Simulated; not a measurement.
# K, r2SCAN: a self-consistent calculation at fixed positions

Program: an electronic-structure code (development build), plane waves with its own PAW datasets. The cell is a known structure type with other elements put in, then strained and with its atoms displaced. It was generated, and needn't be a real material.

## Input

Lengths are in Å, energies in eV and positions fractional. Keys for the starting density, mixing and convergence are left out.

```yaml
crystal:
  lattice:
    - [-2.932422, 2.951962, 2.76051]
    - [2.916399, -2.917121, 2.709646]
    - [2.696379, 2.681078, -2.725669]
  atoms:
    - { symbol: K, position: [0.045587, 0.03706, 0.033568] }
kpoints:
  mp_grid: { grid: [5, 5, 5], shift: [0.5, 0.0, 0.5] }
magnetization:
  spin_polarized: false
scf:
  occupations: { method: fermi_dirac }
  lower_state_search: "off"
hamiltonian:
  pseudopotentials: { kind: paw }
  xc: r2scan
basis:
  ecutwfc: 500
```

## Result

- Free energy: -1542.4765 eV per cell, -1542.4765 eV per atom (its zero depends on the PAW datasets)
- Energy extrapolated to zero smearing: -1542.4632 eV per cell
- Valence electrons: 9
- k-points at the start of the run: 63
- Spin: not polarised

Electrons near each atom are the smooth valence density's integral over a sphere (radii in Å: K 1.40). The spheres may overlap, only waves up to 11 Å⁻¹ are summed, and the values aren't ionic charges.

| Atom | Electrons |
|---|---|
| K 1 | 7.79 |

Long-wave Fourier components of the smooth valence density, as its integral over the cell times exp(-iG·r), in electrons:

| h k l | d, Å | Re | Im |
|---|---|---|---|
| 1 -1 0 | 4.143 | 6.23 | -0.33 |
| 1 0 0 | 3.943 | 5.84 | -1.72 |
| 1 0 -1 | 3.922 | 6.05 | -0.46 |
| 0 1 0 | 3.902 | 5.89 | -1.40 |
| 0 1 -1 | 3.895 | 6.04 | -0.13 |
| 0 0 1 | 3.809 | 5.84 | -1.25 |
| 1 -1 1 | 2.809 | 4.60 | -1.25 |
| 1 -1 -1 | 2.799 | 4.69 | 0.74 |
| 1 1 -1 | 2.735 | 4.42 | -1.41 |
| 2 -1 0 | 2.360 | 3.66 | -1.30 |
| 2 -1 -1 | 2.353 | 3.84 | -0.50 |
| 1 -2 1 | 2.336 | 3.83 | -0.12 |
| 1 -2 0 | 2.334 | 3.76 | 0.68 |
| 2 0 -1 | 2.296 | 3.49 | -1.32 |

This state isn't known to be the ground state.
